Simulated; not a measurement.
# Pd2H2, r2SCAN0: a self-consistent calculation at fixed positions

Program: an electronic-structure code (development build), plane waves with its own PAW datasets. The cell is strained, with displaced atoms. It was generated, and needn't be a real material.

## Input

Lengths are in Å, energies in eV and positions fractional. Keys for the starting density, mixing and convergence are left out.

```yaml
crystal:
  lattice:
    - [-2.133457, -0.20579, 2.017597]
    - [2.104764, -0.048565, 1.988903]
    - [0.157225, 3.972456, -0.254355]
  atoms:
    - { symbol: Pd, position: [0.997353, 0.006294, 0.017895] }
    - { symbol: Pd, position: [0.510292, 0.4913, 0.493345] }
    - { symbol: H, position: [0.988744, 0.022806, 0.492487] }
    - { symbol: H, position: [0.507787, 0.51156, 0.052761] }
kpoints:
  mp_grid: { grid: [4, 4, 3], shift: [0, 0, 0] }
magnetization:
  spin_polarized: false
scf:
  occupations: { method: cold, width: 0.0443 }
hamiltonian:
  pseudopotentials: { kind: paw }
  xc: r2scan0
basis:
  ecutwfc: 500
```

## Result

The hybrid ran on the mesh above. Its free energy and density were then corrected to a 6×6×5 mesh, by adding the change that an r2SCAN run showed between the two meshes.

- Free energy: -14001.1659 eV per cell, -3500.2915 eV per atom (its zero depends on the PAW datasets)
- Valence electrons: 38
- k-points at the start of the run: 26
- Spin: not polarised

Electrons near each atom are the smooth valence density's integral over a sphere (radii in Å: Pd 1.40, H 0.66). The spheres may overlap, only waves up to 11 Å⁻¹ are summed, and the values aren't ionic charges.

| Atom | Electrons |
|---|---|
| Pd 1 | 17.55 |
| Pd 2 | 17.58 |
| H 3 | 0.61 |
| H 4 | 0.63 |

Long-wave Fourier components of the smooth valence density, as the integral over the cell of the density times exp(-iG·r), in electrons:

| h k l | d, Å | Re | Im |
|---|---|---|---|
| 0 0 1 | 3.940 | -0.11 | -2.44 |
| 1 0 0 | 2.909 | 0.03 | 1.01 |
| 0 1 0 | 2.889 | 0.01 | -1.12 |
| 1 0 -1 | 2.520 | 18.8 | 0.05 |
| 0 1 -1 | 2.376 | 17.7 | 0.76 |
| 0 1 1 | 2.287 | 16.9 | -0.25 |
| 1 0 1 | 2.194 | 16.1 | -0.89 |
| 1 -1 0 | 2.114 | 16.9 | -0.41 |
| 1 1 0 | 1.991 | 15.5 | -0.32 |
| 0 0 2 | 1.970 | 15.0 | -1.21 |
| 1 -1 -1 | 1.925 | -0.02 | 2.40 |
| 1 1 -1 | 1.875 | -0.02 | 1.09 |
| 1 -1 1 | 1.807 | 0.01 | -0.08 |
| 1 0 -2 | 1.753 | -0.05 | 2.12 |

This state isn't known to be the ground state.
